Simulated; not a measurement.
# VGa2, r2SCAN +U with spin-orbit coupling: a self-consistent calculation at fixed positions

Program: an electronic-structure code (development build), plane waves with its own PAW datasets. The cell is a known structure type with other elements put in, at an estimated volume. It was generated, and needn't be a real material.

## Input

Lengths are in Å, energies in eV and positions fractional. Keys for the starting density, mixing and convergence are left out.

```yaml
crystal:
  lattice:
    - [3.717805, 0.0, 0.0]
    - [-1.858902, 3.219719, 0.0]
    - [0.0, 0.0, 3.805136]
  atoms:
    - { symbol: V, position: [0.0, 0.0, 0.0], spin: 2, spin_axis: [0.11391, -0.95273, 0.28165] }
    - { symbol: Ga, position: [0.3333, 0.6667, 0.5] }
    - { symbol: Ga, position: [0.6666, 0.3333, 0.5] }
kpoints:
  mp_grid: { grid: [6, 6, 5], shift: [0.0, 0.0, 0.5] }
magnetization:
  noncollinear: true
  spin_orbit: true
scf:
  occupations: { method: cold, width: 0.0742 }
hamiltonian:
  pseudopotentials: { kind: paw_fr }
  xc: r2scan
  hubbard:
    projectors: all-electron-ortho-atomic
    sites: [{ species: V, l: d, u_eff: 2.17 }]
basis:
  ecutwfc: 500
```

## Result

- Free energy: -10488.9577 eV per cell, -3496.3192 eV per atom (its zero depends on the PAW datasets)
- Energy extrapolated to zero smearing: -10488.9577 eV per cell
- Valence electrons: 39
- k-points at the start of the run: 180
- Spin: spinor wavefunctions
- Total spin moment of the cell: about (0.3, -2.5, 0.7) μB

Electrons near each atom are the smooth valence density's integral over a sphere (radii in Å: V 1.40, Ga 1.40). The spheres may overlap, only waves up to 11 Å⁻¹ are summed, and the values aren't ionic charges. The spin moments are the program's own, under a smooth weight round each atom that overlaps its neighbours', so an atom can show some of a neighbour's spin and they needn't add up to the total.

| Atom | Electrons | Spin moment (x, y, z), μB |
|---|---|---|
| V 1 | 11.82 | 0.26, -2.19, 0.65 |
| Ga 2 | 13.01 | -0.01, 0.05, -0.02 |
| Ga 3 | 13.01 | -0.01, 0.05, -0.02 |

Eigenvalues of the Hubbard occupation matrices (spin and orbital together):

- V 1 3d: 0.03 0.06 0.06 0.14 0.14 0.29 0.29 0.87 0.88 0.98

Long-wave Fourier components of the smooth valence density, as its integral over the cell times exp(-iG·r), in electrons:

| h k l | d, Å | Re | Im |
|---|---|---|---|
| 0 0 1 | 3.805 | -10.8 | 0.00 |
| 0 1 0 | 3.220 | -0.76 | 0.00 |
| 1 0 0 | 3.220 | -0.77 | 0.00 |
| 1 -1 0 | 3.220 | -0.77 | 0.00 |
| 0 1 1 | 2.458 | 15.2 | 0.00 |
| 0 1 -1 | 2.458 | 15.2 | 0.00 |
| 1 0 1 | 2.458 | 15.2 | 0.00 |
| 1 0 -1 | 2.458 | 15.2 | 0.00 |
| 1 -1 1 | 2.458 | 15.2 | 0.00 |
| 1 -1 -1 | 2.458 | 15.2 | 0.00 |
| 0 0 2 | 1.903 | 18.9 | 0.00 |
| 1 1 0 | 1.859 | 18.2 | 0.00 |
| 1 -2 0 | 1.859 | 18.2 | 0.00 |
| 2 -1 0 | 1.859 | 18.2 | 0.01 |

This state isn't known to be the ground state.
